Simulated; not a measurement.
# Zr2In2Au4, PBEsol: a self-consistent calculation at fixed positions

Program: an electronic-structure code (development build), plane waves with its own PAW datasets. The cell is disordered. It was generated, and needn't be a real material.

## Input

Lengths are in Å, energies in eV and positions fractional. Keys for the starting density, mixing and convergence are left out.

```yaml
crystal:
  lattice:
    - [5.460264, -0.476737, -0.967064]
    - [0.440031, 5.540709, 1.721947]
    - [-0.228402, 0.003152, 5.767068]
  atoms:
    - { symbol: Zr, position: [0.08245, 0.153784, 0.16968] }
    - { symbol: Zr, position: [0.21413, 0.65902, 0.573848] }
    - { symbol: In, position: [0.617804, 0.932789, 0.347956] }
    - { symbol: In, position: [0.202671, 0.131685, 0.702301] }
    - { symbol: Au, position: [0.617272, 0.861464, 0.864739] }
    - { symbol: Au, position: [0.714412, 0.328466, 0.716155] }
    - { symbol: Au, position: [0.115189, 0.711368, 0.033773] }
    - { symbol: Au, position: [0.749346, 0.477543, 0.244659] }
kpoints:
  mp_grid: { grid: [4, 3, 4], shift: [0.5, 0.5, 0.0] }
magnetization:
  spin_polarized: false
scf:
  occupations: { method: fermi_dirac }
  lower_state_search: "off"
hamiltonian:
  pseudopotentials: { kind: paw }
  xc: pbesol
basis:
  ecutwfc: 420
```

## Result

- Free energy: -71336.5706 eV per cell, -8917.0713 eV per atom (its zero depends on the PAW datasets)
- Energy extrapolated to zero smearing: -71336.4672 eV per cell
- Valence electrons: 126
- k-points at the start of the run: 24
- Spin: not polarised

Electrons near each atom are the smooth valence density's integral over a sphere (radii in Å: Zr 1.40, In 1.40, Au 1.40). The spheres may overlap, only waves up to 11 Å⁻¹ are summed, and the values aren't ionic charges.

| Atom | Electrons |
|---|---|
| Zr 1 | 9.94 |
| Zr 2 | 9.90 |
| In 3 | 11.48 |
| In 4 | 11.69 |
| Au 5 | 17.97 |
| Au 6 | 17.85 |
| Au 7 | 17.93 |
| Au 8 | 17.89 |

Long-wave Fourier components of the smooth valence density, as its integral over the cell times exp(-iG·r), in electrons:

| h k l | d, Å | Re | Im |
|---|---|---|---|
| 0 1 0 | 5.563 | 0.18 | 8.27 |
| 1 0 0 | 5.439 | 1.93 | 15.4 |
| 0 0 1 | 5.401 | 10.4 | 5.93 |
| 0 1 1 | 4.591 | 9.48 | 23.9 |
| 1 0 -1 | 4.297 | 4.04 | 9.17 |
| 1 1 0 | 3.896 | 0.90 | -14.4 |
| 1 -1 0 | 3.882 | -19.3 | -6.90 |
| 1 -1 -1 | 3.847 | 5.25 | 2.46 |
| 1 0 1 | 3.492 | 12.8 | -10.7 |
| 0 1 -1 | 3.415 | -3.74 | 5.36 |
| 1 1 1 | 3.246 | -7.49 | 6.69 |
| 1 1 -1 | 3.080 | 1.23 | 0.45 |
| 0 2 1 | 2.826 | -16.9 | -18.6 |
| 0 2 0 | 2.781 | -6.97 | 6.42 |

This state isn't known to be the ground state.
